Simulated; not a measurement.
# B2Ag4As4, a composed functional: a self-consistent calculation at fixed positions

Program: an electronic-structure code (development build), plane waves with its own PAW datasets. The cell is a slab in vacuum. It was generated, and needn't be a real material.

## Input

Lengths are in Å, energies in eV and positions fractional. Keys for the starting density, mixing and convergence are left out.

```yaml
crystal:
  lattice:
    - [8.189412, 0.0, 0.0]
    - [1.061226, 4.039912, 0.0]
    - [0.0, 0.0, 21.41032175]
  atoms:
    - { symbol: B, position: [0.425978, 0.78078, 0.47457109] }
    - { symbol: B, position: [0.799869, 0.613522, 0.58806157] }
    - { symbol: Ag, position: [0.760854, 0.58981, 0.44186978] }
    - { symbol: Ag, position: [0.172693, 0.41056, 0.56935481] }
    - { symbol: Ag, position: [0.570457, 0.167816, 0.39700478] }
    - { symbol: Ag, position: [0.991995, 0.063469, 0.50274695] }
    - { symbol: As, position: [0.112022, 0.881598, 0.60299522] }
    - { symbol: As, position: [0.683415, 0.212502, 0.49959548] }
    - { symbol: As, position: [0.083114, 0.454893, 0.45454905] }
    - { symbol: As, position: [0.518362, 0.300341, 0.57380756] }
kpoints:
  mp_grid: { grid: [3, 5, 1], shift: [0.5, 0.0, 0.0] }
magnetization:
  spin_polarized: false
scf:
  occupations: { method: gaussian, width: 0.0624 }
  lower_state_search: "off"
hamiltonian:
  pseudopotentials: { kind: paw }
  xc: { exchange: b88, correlation: none }
efield:
  axis: 3
  dipole_correction: true
  amplitude: -0.01
basis:
  ecutwfc: 420
```

## Result

- Free energy: -49740.2078 eV per cell, -4974.0208 eV per atom (its zero depends on the PAW datasets)
- Energy extrapolated to zero smearing: -49740.2007 eV per cell
- Valence electrons: 142
- k-points at the start of the run: 8
- Spin: not polarised

Electrons near each atom are the smooth valence density's integral over a sphere (radii in Å: B 1.15, Ag 1.40, As 1.40). The spheres may overlap, only waves up to 11 Å⁻¹ are summed, and the values aren't ionic charges.

| Atom | Electrons |
|---|---|
| B 1 | 2.04 |
| B 2 | 1.98 |
| Ag 3 | 18.35 |
| Ag 4 | 18.62 |
| Ag 5 | 18.02 |
| Ag 6 | 18.54 |
| As 7 | 14.61 |
| As 8 | 14.85 |
| As 9 | 14.21 |
| As 10 | 14.17 |

Long-wave Fourier components of the smooth valence density, as its integral over the cell times exp(-iG·r), in electrons:

| h k l | d, Å | Re | Im |
|---|---|---|---|
| 0 0 1 | 21.410 | -128 | 2.68 |
| 0 0 2 | 10.705 | 91.6 | -3.98 |
| 1 0 0 | 7.921 | 12.9 | 10.1 |
| 1 0 1 | 7.429 | 4.77 | 0.15 |
| 1 0 -1 | 7.429 | -32.5 | -20.9 |
| 0 0 3 | 7.137 | -45.9 | 3.08 |
| 1 0 2 | 6.367 | -14.9 | -4.04 |
| 1 0 -2 | 6.367 | 47.4 | 26.0 |
| 0 0 4 | 5.353 | 5.47 | 0.04 |
| 1 0 3 | 5.302 | 15.5 | -0.91 |
| 1 0 -3 | 5.302 | -52.6 | -22.5 |
| 1 0 4 | 4.435 | -8.30 | 12.5 |
| 1 0 -4 | 4.435 | 46.9 | 12.0 |
| 0 0 5 | 4.282 | 19.5 | -4.70 |

This state isn't known to be the ground state.
